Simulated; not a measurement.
# F6TiRb2K, r2SCAN +U: a self-consistent calculation at fixed positions

Program: an electronic-structure code (development build), plane waves with its own PAW datasets. The cell is a slab in vacuum. It was generated, and needn't be a real material.

## Input

Lengths are in Å, energies in eV and positions fractional. Keys for the starting density, mixing and convergence are left out.

```yaml
crystal:
  lattice:
    - [6.121586, 0.0, 0.0]
    - [-3.031253, 5.294324, 0.0]
    - [0.0, 0.0, 16.875867]
  atoms:
    - { symbol: F, position: [0.816811, 0.187613, 0.03273], spin: 0.0 }
    - { symbol: F, position: [0.255016, 0.184038, 0.032642], spin: 0.0 }
    - { symbol: F, position: [0.442996, 0.567894, 0.196998], spin: 0.0 }
    - { symbol: F, position: [0.000819, 0.564128, 0.197711], spin: 0.0 }
    - { symbol: F, position: [0.440772, 0.003127, 0.198059], spin: 0.0 }
    - { symbol: F, position: [0.8166, 0.740281, 0.032294], spin: 0.0 }
    - { symbol: Ti, position: [0.296733, 0.709226, 0.261811], spin: 1.0 }
    - { symbol: Rb, position: [0.298217, 0.706813, 0.042294], spin: 0.0 }
    - { symbol: Rb, position: [0.956785, 0.046339, 0.190762], spin: 0.0 }
    - { symbol: K, position: [0.628639, 0.381046, 0.116217], spin: 0.0 }
kpoints:
  mp_grid: { grid: [4, 4, 1], shift: [0.5, 0.0, 0.0] }
magnetization:
  spin_polarized: true
scf:
  occupations: { method: gaussian, width: 0.024 }
hamiltonian:
  pseudopotentials: { kind: paw }
  xc: r2scan
  hubbard: { projectors: atomic, sites: [{ species: Ti, l: d, u_eff: 6.73 }] }
basis:
  ecutwfc: 500
```

## Result

- Free energy: -15462.5316 eV per cell, -1546.2532 eV per atom (its zero depends on the PAW datasets)
- Energy extrapolated to zero smearing: -15462.5303 eV per cell
- Valence electrons: 81
- k-points at the start of the run: 8
- Spin: collinear
- Total spin moment of the cell: about 1.0 μB

Electrons near each atom are the smooth valence density's integral over a sphere (radii in Å: F 0.96, Ti 1.40, Rb 1.40, K 1.40). The spheres may overlap, only waves up to 11 Å⁻¹ are summed, and the values aren't ionic charges. The spin moments are the program's own, from other spheres that don't overlap.

| Atom | Electrons | Spin moment, μB |
|---|---|---|
| F 1 | 6.56 | -0.34 |
| F 2 | 6.56 | -0.35 |
| F 3 | 6.79 | -0.01 |
| F 4 | 6.78 | -0.01 |
| F 5 | 6.78 | -0.01 |
| F 6 | 6.57 | -0.33 |
| Ti 7 | 11.44 | 1.18 |
| Rb 8 | 7.44 | 0.00 |
| Rb 9 | 7.44 | 0.00 |
| K 10 | 8.00 | -0.01 |

Eigenvalues of the Hubbard occupation matrices (spin up; spin down):

- Ti 7 3d: 0.09 0.18 0.19 0.93 0.99; 0.07 0.08 0.08 0.17 0.18

Long-wave Fourier components of the smooth valence density, as the integral over the cell of the density times exp(-iG·r), in electrons:

| h k l | d, Å | Re | Im |
|---|---|---|---|
| 0 0 1 | 16.876 | 44.9 | -51.7 |
| 0 0 2 | 8.438 | -6.01 | -37.0 |
| 0 0 3 | 5.625 | -3.95 | 1.36 |
| 1 0 0 | 5.312 | -3.96 | -7.85 |
| 0 1 0 | 5.294 | -3.90 | 8.56 |
| 1 -1 0 | 5.287 | -8.33 | 3.47 |
| 1 0 1 | 5.067 | -8.86 | 8.12 |
| 1 0 -1 | 5.067 | 9.35 | -2.19 |
| 0 1 1 | 5.052 | 9.51 | 2.17 |
| 0 1 -1 | 5.052 | -9.84 | -7.46 |
| 1 -1 1 | 5.045 | 5.95 | 7.92 |
| 1 -1 -1 | 5.045 | -1.61 | -12.2 |
| 1 0 2 | 4.496 | 8.81 | 14.1 |
| 1 0 -2 | 4.496 | 1.91 | 8.94 |

This state isn't known to be the ground state.
